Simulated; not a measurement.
# K2Co2Sn2, a composed functional: a self-consistent calculation at fixed positions

Program: an electronic-structure code (development build), plane waves with its own PAW datasets. The cell is a known structure type with other elements put in, at an estimated volume. It was generated, and needn't be a real material.

## Input

Lengths are in Å, energies in eV and positions fractional. Keys for the starting density, mixing and convergence are left out.

```yaml
crystal:
  lattice:
    - [3.96998586, 0.0, 0.0]
    - [-1.98499293, 3.43811329, 0.0]
    - [0.0, 0.0, 12.42797451]
  atoms:
    - { symbol: K, position: [0.3333, 0.6667, 0.0] }
    - { symbol: K, position: [0.6666, 0.3333, 0.5] }
    - { symbol: Co, position: [0.3333, 0.6667, 0.6709] }
    - { symbol: Co, position: [0.6666, 0.3333, 0.1709] }
    - { symbol: Sn, position: [0.0, 0.0, 0.2742] }
    - { symbol: Sn, position: [0.0, 0.0, 0.7742] }
kpoints:
  mp_grid: { grid: [5, 5, 2], shift: [0.0, 0.0, 0.0] }
magnetization:
  spin_polarized: false
scf:
  occupations: { method: fermi_dirac, width: 0.0179 }
  lower_state_search: "off"
hamiltonian:
  pseudopotentials: { kind: paw }
  xc:
    exchange: { pbe: { weight: 1.0, kappa: 1.289, mu: 0.1213 } }
    correlation: pbe
basis:
  ecutwfc: 420
```

## Result

- Free energy: -25080.5421 eV per cell, -4180.0903 eV per atom (its zero depends on the PAW datasets)
- Energy extrapolated to zero smearing: -25080.5420 eV per cell
- Valence electrons: 80
- k-points at the start of the run: 18
- Spin: not polarised

Electrons near each atom are the smooth valence density's integral over a sphere (radii in Å: K 1.40, Co 1.39, Sn 1.40). The spheres may overlap, only waves up to 11 Å⁻¹ are summed, and the values aren't ionic charges.

| Atom | Electrons |
|---|---|
| K 1 | 7.87 |
| K 2 | 7.87 |
| Co 3 | 16.34 |
| Co 4 | 16.34 |
| Sn 5 | 12.23 |
| Sn 6 | 12.23 |

Long-wave Fourier components of the smooth valence density, as its integral over the cell times exp(-iG·r), in electrons:

| h k l | d, Å | Re | Im |
|---|---|---|---|
| 0 0 2 | 6.214 | -25.3 | -19.2 |
| 0 1 0 | 3.438 | -0.89 | 0.00 |
| 1 0 0 | 3.438 | -0.90 | -0.01 |
| 1 -1 0 | 3.438 | -0.90 | -0.01 |
| 0 1 1 | 3.314 | -20.2 | -1.38 |
| 0 1 -1 | 3.314 | 20.2 | -1.38 |
| 1 0 1 | 3.314 | 20.1 | 1.38 |
| 1 0 -1 | 3.314 | -20.1 | 1.37 |
| 1 -1 1 | 3.314 | -20.1 | -1.38 |
| 1 -1 -1 | 3.314 | 20.1 | -1.37 |
| 0 0 4 | 3.107 | 13.7 | 13.9 |
| 0 1 2 | 3.008 | -13.6 | 15.4 |
| 0 1 -2 | 3.008 | -13.6 | -15.4 |
| 1 0 2 | 3.008 | -13.6 | 15.4 |

This state isn't known to be the ground state.
